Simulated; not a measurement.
# TeRu2Ga6, PBE: a self-consistent calculation at fixed positions

Program: an electronic-structure code (development build), plane waves with its own PAW datasets. The cell is a known structure type with other elements put in, at an estimated volume. It was generated, and needn't be a real material.

## Input

Lengths are in Å, energies in eV and positions fractional. Keys for the starting density, mixing and convergence are left out.

```yaml
crystal:
  lattice:
    - [0.0, 4.374078, 4.374078]
    - [4.374078, 0.0, 4.374078]
    - [4.374078, 4.374078, 0.0]
  atoms:
    - { symbol: Te, position: [0.0, 0.0, 0.0] }
    - { symbol: Ru, position: [0.25, 0.25, 0.25] }
    - { symbol: Ru, position: [0.75, 0.75, 0.75] }
    - { symbol: Ga, position: [0.755, 0.245, 0.245] }
    - { symbol: Ga, position: [0.245, 0.755, 0.245] }
    - { symbol: Ga, position: [0.245, 0.755, 0.755] }
    - { symbol: Ga, position: [0.755, 0.245, 0.755] }
    - { symbol: Ga, position: [0.245, 0.245, 0.755] }
    - { symbol: Ga, position: [0.755, 0.755, 0.245] }
kpoints:
  mp_grid: { grid: [4, 4, 4], shift: [0.0, 0.0, 0.0] }
magnetization:
  spin_polarized: false
scf:
  occupations: { method: fermi_dirac }
  lower_state_search: "off"
hamiltonian:
  pseudopotentials: { kind: paw }
  xc: pbe
basis:
  ecutwfc: 420
```

## Result

- Free energy: -41417.5051 eV per cell, -4601.9450 eV per atom (its zero depends on the PAW datasets)
- Energy extrapolated to zero smearing: -41417.3816 eV per cell
- Valence electrons: 126
- k-points at the start of the run: 8
- Spin: not polarised

Electrons near each atom are the smooth valence density's integral over a sphere (radii in Å: Te 1.40, Ru 1.40, Ga 1.40). The spheres may overlap, only waves up to 11 Å⁻¹ are summed, and the values aren't ionic charges.

| Atom | Electrons |
|---|---|
| Te 1 | 15.99 |
| Ru 2 | 14.70 |
| Ru 3 | 14.70 |
| Ga 4 | 12.26 |
| Ga 5 | 12.26 |
| Ga 6 | 12.26 |
| Ga 7 | 12.26 |
| Ga 8 | 12.26 |
| Ga 9 | 12.26 |

Long-wave Fourier components of the smooth valence density, as its integral over the cell times exp(-iG·r), in electrons:

| h k l | d, Å | Re | Im |
|---|---|---|---|
| 0 0 1 | 5.051 | 15.0 | 0.00 |
| 0 1 0 | 5.051 | 15.0 | 0.00 |
| 1 0 0 | 5.051 | 15.0 | 0.00 |
| 1 1 1 | 5.051 | 15.0 | 0.00 |
| 0 1 1 | 4.374 | 8.44 | 0.00 |
| 1 0 1 | 4.374 | 8.44 | 0.00 |
| 1 1 0 | 4.374 | 8.44 | 0.00 |
| 0 1 -1 | 3.093 | 11.1 | 0.00 |
| 1 0 -1 | 3.093 | 11.1 | 0.00 |
| 1 1 2 | 3.093 | 11.1 | 0.00 |
| 1 2 1 | 3.093 | 11.1 | 0.00 |
| 1 -1 0 | 3.093 | 11.1 | 0.00 |
| 2 1 1 | 3.093 | 11.1 | 0.00 |
| 0 1 2 | 2.638 | 7.83 | 0.00 |

This state isn't known to be the ground state.
